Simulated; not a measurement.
# Fe3CO7, PBE: a self-consistent calculation at fixed positions

Program: an electronic-structure code (development build), plane waves with its own PAW datasets. The cell is a known structure type with other elements put in, then strained and with its atoms displaced. It was generated, and needn't be a real material.

## Input

Lengths are in Å, energies in eV and positions fractional. Keys for the starting density, mixing and convergence are left out.

```yaml
crystal:
  lattice:
    - [3.885998, 2.242892, 2.223393]
    - [-3.884804, 2.244046, 2.220137]
    - [0.001597, -4.489861, 2.224708]
  atoms:
    - { symbol: Fe, position: [0.559699, 0.172831, 0.553295] }
    - { symbol: Fe, position: [0.541081, 0.542126, 0.117779] }
    - { symbol: Fe, position: [0.138726, 0.532165, 0.545069] }
    - { symbol: C, position: [0.029084, 0.008783, 0.017192] }
    - { symbol: O, position: [0.227366, 0.25638, 0.235797] }
    - { symbol: O, position: [0.387097, 0.749749, 0.372677] }
    - { symbol: O, position: [0.388311, 0.389561, 0.772648] }
    - { symbol: O, position: [0.775191, 0.395141, 0.394316] }
    - { symbol: O, position: [0.842434, 0.141538, 0.821212] }
    - { symbol: O, position: [0.83126, 0.838992, 0.144821] }
    - { symbol: O, position: [0.161119, 0.815771, 0.829316] }
kpoints:
  mp_grid: { grid: [4, 4, 4], shift: [0.5, 0.5, 0.5] }
magnetization:
  spin_polarized: false
scf:
  occupations: { method: gaussian, width: 0.0172 }
  lower_state_search: "off"
hamiltonian:
  pseudopotentials: { kind: paw }
  xc: pbe
basis:
  ecutwfc: 420
```

## Result

- Free energy: -17654.2593 eV per cell, -1604.9327 eV per atom (its zero depends on the PAW datasets)
- Energy extrapolated to zero smearing: -17654.2575 eV per cell
- Valence electrons: 94
- k-points at the start of the run: 32
- Spin: not polarised

Electrons near each atom are the smooth valence density's integral over a sphere (radii in Å: Fe 1.40, C 1.06, O 0.95). The spheres may overlap, only waves up to 11 Å⁻¹ are summed, and the values aren't ionic charges.

| Atom | Electrons |
|---|---|
| Fe 1 | 16.57 |
| Fe 2 | 16.94 |
| Fe 3 | 17.02 |
| C 4 | 4.28 |
| O 5 | 5.72 |
| O 6 | 5.59 |
| O 7 | 5.78 |
| O 8 | 5.71 |
| O 9 | 5.68 |
| O 10 | 5.72 |
| O 11 | 5.71 |

Long-wave Fourier components of the smooth valence density, as its integral over the cell times exp(-iG·r), in electrons:

| h k l | d, Å | Re | Im |
|---|---|---|---|
| 0 0 1 | 4.740 | -11.5 | -3.03 |
| 1 0 0 | 4.737 | -12.3 | -4.74 |
| 0 1 0 | 4.735 | -17.3 | -7.19 |
| 0 1 -1 | 3.888 | -1.68 | 3.81 |
| 1 0 -1 | 3.886 | -3.51 | -0.23 |
| 1 -1 0 | 3.885 | -0.79 | 1.61 |
| 1 -1 1 | 3.006 | 34.6 | -15.5 |
| 1 1 -1 | 3.004 | 31.8 | -18.4 |
| 1 -1 -1 | 3.004 | 31.8 | 16.3 |
| 1 0 1 | 2.989 | 6.61 | 12.4 |
| 0 1 1 | 2.987 | 12.3 | 17.3 |
| 1 1 0 | 2.987 | 13.0 | 16.7 |
| 0 1 -2 | 2.379 | -3.80 | -9.49 |
| 1 0 -2 | 2.378 | -4.61 | -7.46 |

This state isn't known to be the ground state.
